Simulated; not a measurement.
# C8Ca4, BLYP: a self-consistent calculation at fixed positions

Program: an electronic-structure code (development build), plane waves with its own PAW datasets. The cell is strained, with displaced atoms. It was generated, and needn't be a real material.

## Input

Lengths are in Å, energies in eV and positions fractional. Keys for the starting density, mixing and convergence are left out.

```yaml
crystal:
  lattice:
    - [4.1900588, 5.8906126, 0.0116408]
    - [4.10146631, -5.84207824, 0.00339095]
    - [0.16356808, 0.22951794, -3.8511041]
  atoms:
    - { symbol: C, position: [0.30723992, 0.06247321, 0.80958032] }
    - { symbol: C, position: [0.70511617, 0.94324299, 0.15798218] }
    - { symbol: Ca, position: [0.51944919, 0.22424516, 0.26976061] }
    - { symbol: Ca, position: [0.47600523, 0.76241192, 0.70011604] }
    - { symbol: Ca, position: [0.9863393, 0.77151057, 0.21463859] }
    - { symbol: Ca, position: [0.0141001, 0.22460844, 0.80467102] }
    - { symbol: C, position: [0.18682869, 0.94102676, 0.69028152] }
    - { symbol: C, position: [0.80895633, 0.05576486, 0.30904639] }
    - { symbol: C, position: [0.75346167, 0.41966085, 0.68072554] }
    - { symbol: C, position: [0.24665192, 0.58099643, 0.32756037] }
    - { symbol: C, position: [0.75675924, 0.56850765, 0.81064089] }
    - { symbol: C, position: [0.25631334, 0.43183944, 0.21472919] }
kpoints:
  mp_grid: { grid: [3, 3, 5], shift: [0.5, 0.5, 0.0] }
magnetization:
  spin_polarized: false
scf:
  occupations: { method: fermi_dirac }
  lower_state_search: "off"
hamiltonian:
  pseudopotentials: { kind: paw }
  xc: blyp
basis:
  ecutwfc: 420
```

## Result

- Free energy: -9302.5358 eV per cell, -775.2113 eV per atom (its zero depends on the PAW datasets)
- Energy extrapolated to zero smearing: -9302.5358 eV per cell
- Valence electrons: 72
- k-points at the start of the run: 23
- Spin: not polarised

Electrons near each atom are the smooth valence density's integral over a sphere (radii in Å: C 1.06, Ca 1.40). The spheres may overlap, only waves up to 11 Å⁻¹ are summed, and the values aren't ionic charges.

| Atom | Electrons |
|---|---|
| C 1 | 4.67 |
| C 2 | 4.75 |
| Ca 3 | 8.48 |
| Ca 4 | 8.48 |
| Ca 5 | 8.50 |
| Ca 6 | 8.47 |
| C 7 | 4.68 |
| C 8 | 4.77 |
| C 9 | 4.51 |
| C 10 | 4.53 |
| C 11 | 4.51 |
| C 12 | 4.48 |

Long-wave Fourier components of the smooth valence density, as its integral over the cell times exp(-iG·r), in electrons:

| h k l | d, Å | Re | Im |
|---|---|---|---|
| 1 0 0 | 6.799 | 0.72 | -0.10 |
| 0 1 0 | 6.729 | 5.14 | 0.08 |
| 1 -1 0 | 5.856 | -0.42 | -0.10 |
| 1 1 0 | 4.142 | 1.63 | 0.51 |
| 0 0 1 | 3.852 | 0.50 | -0.28 |
| 2 -1 0 | 3.547 | 8.15 | -0.30 |
| 1 -2 0 | 3.517 | 1.06 | -0.28 |
| 1 0 1 | 3.452 | 6.14 | 1.29 |
| 2 0 0 | 3.399 | 4.77 | 1.02 |
| 0 2 0 | 3.364 | -9.66 | -1.38 |
| 0 1 -1 | 3.344 | 1.38 | -1.42 |
| 0 1 1 | 3.341 | 1.33 | -1.73 |
| 1 -1 1 | 3.308 | -0.46 | -0.30 |
| 1 0 -1 | 3.259 | 2.34 | 1.10 |

This state isn't known to be the ground state.
